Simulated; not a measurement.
# Ni4Ho4, PBE: a self-consistent calculation at fixed positions

Program: an electronic-structure code (development build), plane waves with its own PAW datasets. The cell matches entry 1527413 of the Crystallography Open Database, at 0.965 times its volume per atom.

## Input

Lengths are in Å, energies in eV and positions fractional. Keys for the starting density, mixing and convergence are left out.

```yaml
crystal:
  lattice:
    - [6.92608188, 0.0, 0.0]
    - [0.0, 4.09043923, 0.0]
    - [0.0, 0.0, 5.36499638]
  atoms:
    - { symbol: Ni, position: [0.027, 0.25, 0.615], spin: 2.0 }
    - { symbol: Ni, position: [0.473, 0.75, 0.115], spin: 2.0 }
    - { symbol: Ni, position: [0.527, 0.25, 0.885], spin: 2.0 }
    - { symbol: Ni, position: [0.973, 0.75, 0.385], spin: 2.0 }
    - { symbol: Ho, position: [0.181, 0.25, 0.128], spin: 4.0 }
    - { symbol: Ho, position: [0.319, 0.75, 0.628], spin: 4.0 }
    - { symbol: Ho, position: [0.681, 0.25, 0.372], spin: 4.0 }
    - { symbol: Ho, position: [0.819, 0.75, 0.872], spin: 4.0 }
kpoints:
  mp_grid: { grid: [3, 5, 4], shift: [0.5, 0.0, 0.0] }
magnetization:
  spin_polarized: true
scf:
  occupations: { method: gaussian, width: 0.0144 }
hamiltonian:
  pseudopotentials: { kind: paw }
  xc: pbe
basis:
  ecutwfc: 420
```

## Result

- Free energy: -68638.5743 eV per cell, -8579.8218 eV per atom (its zero depends on the PAW datasets)
- Energy extrapolated to zero smearing: -68638.5729 eV per cell
- Valence electrons: 156
- k-points at the start of the run: 18
- Spin: collinear
- Total spin moment of the cell: about 15.0 μB

Electrons near each atom are the smooth valence density's integral over a sphere (radii in Å: Ni 1.38, Ho 1.40). The spheres may overlap, only waves up to 11 Å⁻¹ are summed, and the values aren't ionic charges. The spin moments are the program's own, from other spheres that don't overlap.

| Atom | Electrons | Spin moment, μB |
|---|---|---|
| Ni 1 | 17.75 | 0.04 |
| Ni 2 | 17.75 | 0.04 |
| Ni 3 | 17.75 | 0.04 |
| Ni 4 | 17.75 | 0.04 |
| Ho 5 | 18.95 | 3.66 |
| Ho 6 | 18.95 | 3.66 |
| Ho 7 | 18.95 | 3.66 |
| Ho 8 | 18.95 | 3.66 |

Long-wave Fourier components of the smooth valence density, as its integral over the cell times exp(-iG·r), in electrons:

| h k l | d, Å | Re | Im |
|---|---|---|---|
| 1 0 1 | 4.241 | -27.0 | 0.00 |
| 1 0 -1 | 4.241 | -27.0 | 0.00 |
| 2 0 0 | 3.463 | 16.6 | 0.00 |
| 0 1 1 | 3.253 | -3.49 | 0.00 |
| 0 1 -1 | 3.253 | 3.49 | 0.00 |
| 1 1 1 | 2.944 | -26.7 | 0.00 |
| 1 1 -1 | 2.944 | -26.7 | 0.00 |
| 1 -1 1 | 2.944 | 26.7 | 0.00 |
| 1 -1 -1 | 2.944 | 26.7 | 0.00 |
| 2 0 1 | 2.909 | -17.2 | 0.00 |
| 2 0 -1 | 2.909 | 17.2 | 0.00 |
| 0 0 2 | 2.683 | 4.40 | 0.00 |
| 2 1 0 | 2.643 | -54.4 | 0.00 |
| 2 -1 0 | 2.643 | 54.4 | 0.00 |

A later search on this cell and these settings reached a state 2.0 meV per atom lower, so the state above isn't the ground state. An open f shell has many self-consistent states, and a run often ends in a higher one.
